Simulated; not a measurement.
# TiO3La, PBE: a self-consistent calculation at fixed positions

Program: an electronic-structure code (development build), plane waves with its own PAW datasets. The cell is a known structure type with other elements put in, at an estimated volume. It was generated, and needn't be a real material.

## Input

Lengths are in Å, energies in eV and positions fractional. Keys for the starting density, mixing and convergence are left out.

```yaml
crystal:
  lattice:
    - [4.09912341, 0.0, 0.0]
    - [0.0, 4.09912341, 0.0]
    - [0.0, 0.0, 4.09912341]
  atoms:
    - { symbol: Ti, position: [0.0, 0.0, 0.0], spin: 1.0 }
    - { symbol: O, position: [0.5, 0.0, 0.0] }
    - { symbol: O, position: [0.0, 0.5, 0.0] }
    - { symbol: O, position: [0.0, 0.0, 0.5] }
    - { symbol: La, position: [0.5, 0.5, 0.5] }
kpoints:
  mp_grid: { grid: [5, 5, 5], shift: [0.5, 0.5, 0.5] }
magnetization:
  spin_polarized: true
scf:
  occupations: { method: fermi_dirac }
hamiltonian:
  pseudopotentials: { kind: paw }
  xc: pbe
basis:
  ecutwfc: 420
```

## Result

- Free energy: -10460.1976 eV per cell, -2092.0395 eV per atom (its zero depends on the PAW datasets)
- Energy extrapolated to zero smearing: -10460.1667 eV per cell
- Valence electrons: 41
- k-points at the start of the run: 10
- Spin: collinear, with every site's spin moment under 0.01 μB

Electrons near each atom are the smooth valence density's integral over a sphere (radii in Å: Ti 1.40, O 0.95, La 1.40). The spheres may overlap, only waves up to 11 Å⁻¹ are summed, and the values aren't ionic charges.

| Atom | Electrons |
|---|---|
| Ti 1 | 11.50 |
| O 2 | 5.66 |
| O 3 | 5.66 |
| O 4 | 5.66 |
| La 5 | 8.04 |

Long-wave Fourier components of the smooth valence density, as the integral over the cell of the density times exp(-iG·r), in electrons:

| h k l | d, Å | Re | Im |
|---|---|---|---|
| 0 0 1 | 4.099 | 8.03 | 0.00 |
| 0 1 0 | 4.099 | 8.03 | 0.00 |
| 1 0 0 | 4.099 | 8.03 | 0.00 |
| 0 1 1 | 2.898 | 6.40 | 0.00 |
| 0 1 -1 | 2.898 | 6.40 | 0.00 |
| 1 0 1 | 2.898 | 6.40 | 0.00 |
| 1 0 -1 | 2.898 | 6.40 | 0.00 |
| 1 1 0 | 2.898 | 6.40 | 0.00 |
| 1 -1 0 | 2.898 | 6.40 | 0.00 |
| 1 1 1 | 2.367 | -7.76 | 0.00 |
| 1 1 -1 | 2.367 | -7.76 | 0.00 |
| 1 -1 1 | 2.367 | -7.76 | 0.00 |
| 1 -1 -1 | 2.367 | -7.76 | 0.00 |
| 0 0 2 | 2.050 | 15.9 | 0.00 |

This state isn't known to be the ground state.
